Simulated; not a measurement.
# HoAg2In, PBEsol: a self-consistent calculation at fixed positions

Program: an electronic-structure code (development build), plane waves with its own PAW datasets. The cell is a known structure type with other elements put in, at an estimated volume. It was generated, and needn't be a real material.

## Input

Lengths are in Å, energies in eV and positions fractional. Keys for the starting density, mixing and convergence are left out.

```yaml
crystal:
  lattice:
    - [0.0, 3.473616, 3.473616]
    - [3.473616, 0.0, 3.473616]
    - [3.473616, 3.473616, 0.0]
  atoms:
    - { symbol: Ho, position: [0.0, 0.0, 0.0] }
    - { symbol: Ag, position: [0.25, 0.25, 0.25] }
    - { symbol: Ag, position: [0.75, 0.75, 0.75] }
    - { symbol: In, position: [0.5, 0.5, 0.5] }
kpoints:
  mp_grid: { grid: [5, 5, 5], shift: [0.0, 0.0, 0.0] }
magnetization:
  spin_polarized: false
scf:
  occupations: { method: fermi_dirac }
  lower_state_search: "off"
hamiltonian:
  pseudopotentials: { kind: paw }
  xc: pbesol
basis:
  ecutwfc: 420
```

## Result

- Free energy: -31777.1139 eV per cell, -7944.2785 eV per atom (its zero depends on the PAW datasets)
- Energy extrapolated to zero smearing: -31776.7377 eV per cell
- Valence electrons: 72
- k-points at the start of the run: 10
- Spin: not polarised

Electrons near each atom are the smooth valence density's integral over a sphere (radii in Å: Ho 1.40, Ag 1.40, In 1.40). The spheres may overlap, only waves up to 11 Å⁻¹ are summed, and the values aren't ionic charges.

| Atom | Electrons |
|---|---|
| Ho 1 | 18.98 |
| Ag 2 | 18.11 |
| Ag 3 | 18.11 |
| In 4 | 11.47 |

Long-wave Fourier components of the smooth valence density, as its integral over the cell times exp(-iG·r), in electrons:

| h k l | d, Å | Re | Im |
|---|---|---|---|
| 0 0 1 | 4.011 | 6.64 | 0.00 |
| 0 1 0 | 4.011 | 6.64 | 0.00 |
| 1 0 0 | 4.011 | 6.64 | 0.00 |
| 1 1 1 | 4.011 | 6.64 | 0.00 |
| 0 1 1 | 3.474 | -4.42 | 0.00 |
| 1 0 1 | 3.474 | -4.42 | 0.00 |
| 1 1 0 | 3.474 | -4.42 | 0.00 |
| 0 1 -1 | 2.456 | 39.0 | 0.00 |
| 1 0 -1 | 2.456 | 39.0 | 0.00 |
| 1 1 2 | 2.456 | 39.0 | 0.00 |
| 1 2 1 | 2.456 | 39.0 | 0.00 |
| 1 -1 0 | 2.456 | 39.0 | 0.00 |
| 2 1 1 | 2.456 | 39.0 | 0.00 |
| 0 1 2 | 2.095 | 4.93 | 0.00 |

This state isn't known to be the ground state.
